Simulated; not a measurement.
# Er2Cl2O2, r2SCAN: a self-consistent calculation at fixed positions

Program: an electronic-structure code (development build), plane waves with its own PAW datasets. The cell is a known structure type with other elements put in, at an estimated volume. It was generated, and needn't be a real material.

## Input

Lengths are in Å, energies in eV and positions fractional. Keys for the starting density, mixing and convergence are left out.

```yaml
crystal:
  lattice:
    - [3.800721, 0.0, 0.0]
    - [0.0, 3.800721, 0.0]
    - [0.0, 0.0, 7.29601]
  atoms:
    - { symbol: Er, position: [0.0, 0.5, 0.1789] }
    - { symbol: Er, position: [0.5, 0.0, 0.8211] }
    - { symbol: Cl, position: [0.0, 0.5, 0.6183] }
    - { symbol: Cl, position: [0.5, 0.0, 0.3817] }
    - { symbol: O, position: [0.0, 0.0, 0.0] }
    - { symbol: O, position: [0.5, 0.5, 0.0] }
kpoints:
  mp_grid: { grid: [5, 5, 3], shift: [0.5, 0.5, 0.0] }
magnetization:
  spin_polarized: false
scf:
  occupations: { method: fermi_dirac }
  lower_state_search: standard
hamiltonian:
  pseudopotentials: { kind: paw }
  xc: r2scan
basis:
  ecutwfc: 500
```

## Result

- Free energy: -27510.1046 eV per cell, -4585.0174 eV per atom (its zero depends on the PAW datasets)
- Energy extrapolated to zero smearing: -27509.7430 eV per cell
- Valence electrons: 70
- k-points at the start of the run: 38 (the crystal's symmetry wasn't imposed)
- Spin: not polarised

Electrons near each atom are the smooth valence density's integral over a sphere (radii in Å: Er 1.40, Cl 1.28, O 0.95). The spheres may overlap, only waves up to 11 Å⁻¹ are summed, and the values aren't ionic charges.

| Atom | Electrons |
|---|---|
| Er 1 | 19.87 |
| Er 2 | 19.87 |
| Cl 3 | 6.26 |
| Cl 4 | 6.26 |
| O 5 | 5.69 |
| O 6 | 5.69 |

Long-wave Fourier components of the smooth valence density, as its integral over the cell times exp(-iG·r), in electrons:

| h k l | d, Å | Re | Im |
|---|---|---|---|
| 0 0 1 | 7.296 | 19.7 | 0.00 |
| 0 0 2 | 3.648 | -9.26 | 0.00 |
| 0 1 1 | 3.371 | 0.00 | 22.3 |
| 0 1 -1 | 3.371 | 0.00 | -22.3 |
| 1 0 1 | 3.371 | 0.00 | -22.3 |
| 1 0 -1 | 3.371 | 0.00 | 22.3 |
| 1 1 0 | 2.688 | -24.3 | 0.00 |
| 1 -1 0 | 2.688 | -24.3 | 0.00 |
| 0 1 2 | 2.632 | 0.00 | 26.3 |
| 0 1 -2 | 2.632 | 0.00 | -26.3 |
| 1 0 2 | 2.632 | 0.00 | -26.3 |
| 1 0 -2 | 2.632 | 0.00 | 26.3 |
| 1 1 1 | 2.522 | 0.80 | 0.00 |
| 1 1 -1 | 2.522 | 0.77 | 0.00 |

This state isn't known to be the ground state.
